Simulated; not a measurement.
# Rh4Si4Nb4, PBE: a self-consistent calculation at fixed positions

Program: an electronic-structure code (development build), plane waves with its own PAW datasets. The cell is disordered. It was generated, and needn't be a real material.

## Input

Lengths are in Å, energies in eV and positions fractional. Keys for the starting density, mixing and convergence are left out.

```yaml
crystal:
  lattice:
    - [7.010203, 0.158688, -1.132668]
    - [0.23801, 5.225291, -1.209161]
    - [0.192076, 0.017687, 5.310822]
  atoms:
    - { symbol: Rh, position: [0.338396, 0.427437, 0.628966] }
    - { symbol: Rh, position: [0.475621, 0.217143, 0.008356] }
    - { symbol: Rh, position: [0.850522, 0.906752, 0.244898] }
    - { symbol: Rh, position: [0.228291, 0.61025, 0.096185] }
    - { symbol: Si, position: [0.643289, 0.54205, 0.842684] }
    - { symbol: Si, position: [0.570916, 0.120474, 0.426599] }
    - { symbol: Si, position: [0.80675, 0.22708, 0.992402] }
    - { symbol: Si, position: [0.665896, 0.909892, 0.736596] }
    - { symbol: Nb, position: [0.990694, 0.275238, 0.640034] }
    - { symbol: Nb, position: [0.312596, 0.916313, 0.574579] }
    - { symbol: Nb, position: [0.145836, 0.144133, 0.158254] }
    - { symbol: Nb, position: [0.686292, 0.530934, 0.375163] }
kpoints:
  mp_grid: { grid: [3, 4, 4], shift: [0.5, 0.0, 0.0] }
magnetization:
  spin_polarized: false
scf:
  occupations: { method: fermi_dirac }
  lower_state_search: "off"
hamiltonian:
  pseudopotentials: { kind: paw }
  xc: pbe
basis:
  ecutwfc: 420
```

## Result

- Free energy: -46360.9396 eV per cell, -3863.4116 eV per atom (its zero depends on the PAW datasets)
- Energy extrapolated to zero smearing: -46360.7624 eV per cell
- Valence electrons: 136
- k-points at the start of the run: 26
- Spin: not polarised

Electrons near each atom are the smooth valence density's integral over a sphere (radii in Å: Rh 1.40, Si 1.40, Nb 1.40). The spheres may overlap, only waves up to 11 Å⁻¹ are summed, and the values aren't ionic charges.

| Atom | Electrons |
|---|---|
| Rh 1 | 16.62 |
| Rh 2 | 16.82 |
| Rh 3 | 16.43 |
| Rh 4 | 16.17 |
| Si 5 | 4.02 |
| Si 6 | 4.14 |
| Si 7 | 4.47 |
| Si 8 | 4.31 |
| Nb 9 | 11.42 |
| Nb 10 | 11.48 |
| Nb 11 | 11.44 |
| Nb 12 | 11.67 |

Long-wave Fourier components of the smooth valence density, as the integral over the cell of the density times exp(-iG·r), in electrons:

| h k l | d, Å | Re | Im |
|---|---|---|---|
| 1 0 0 | 7.028 | -8.08 | -17.2 |
| 0 1 0 | 5.221 | -3.61 | -16.7 |
| 0 0 1 | 5.155 | 0.98 | -12.4 |
| 1 0 -1 | 4.381 | -13.6 | 5.91 |
| 1 1 0 | 4.354 | 4.52 | 15.0 |
| 0 1 -1 | 4.128 | -9.78 | 4.72 |
| 1 -1 0 | 4.045 | 15.8 | 4.20 |
| 1 0 1 | 3.964 | 9.51 | -16.3 |
| 1 1 -1 | 3.808 | -8.78 | 27.2 |
| 2 0 0 | 3.514 | -15.7 | 12.7 |
| 1 -1 1 | 3.355 | -11.8 | -15.5 |
| 0 1 1 | 3.335 | 16.1 | -14.1 |
| 2 0 -1 | 3.056 | 14.4 | -21.4 |
| 1 -1 -1 | 3.034 | -1.08 | 5.01 |

This state isn't known to be the ground state.
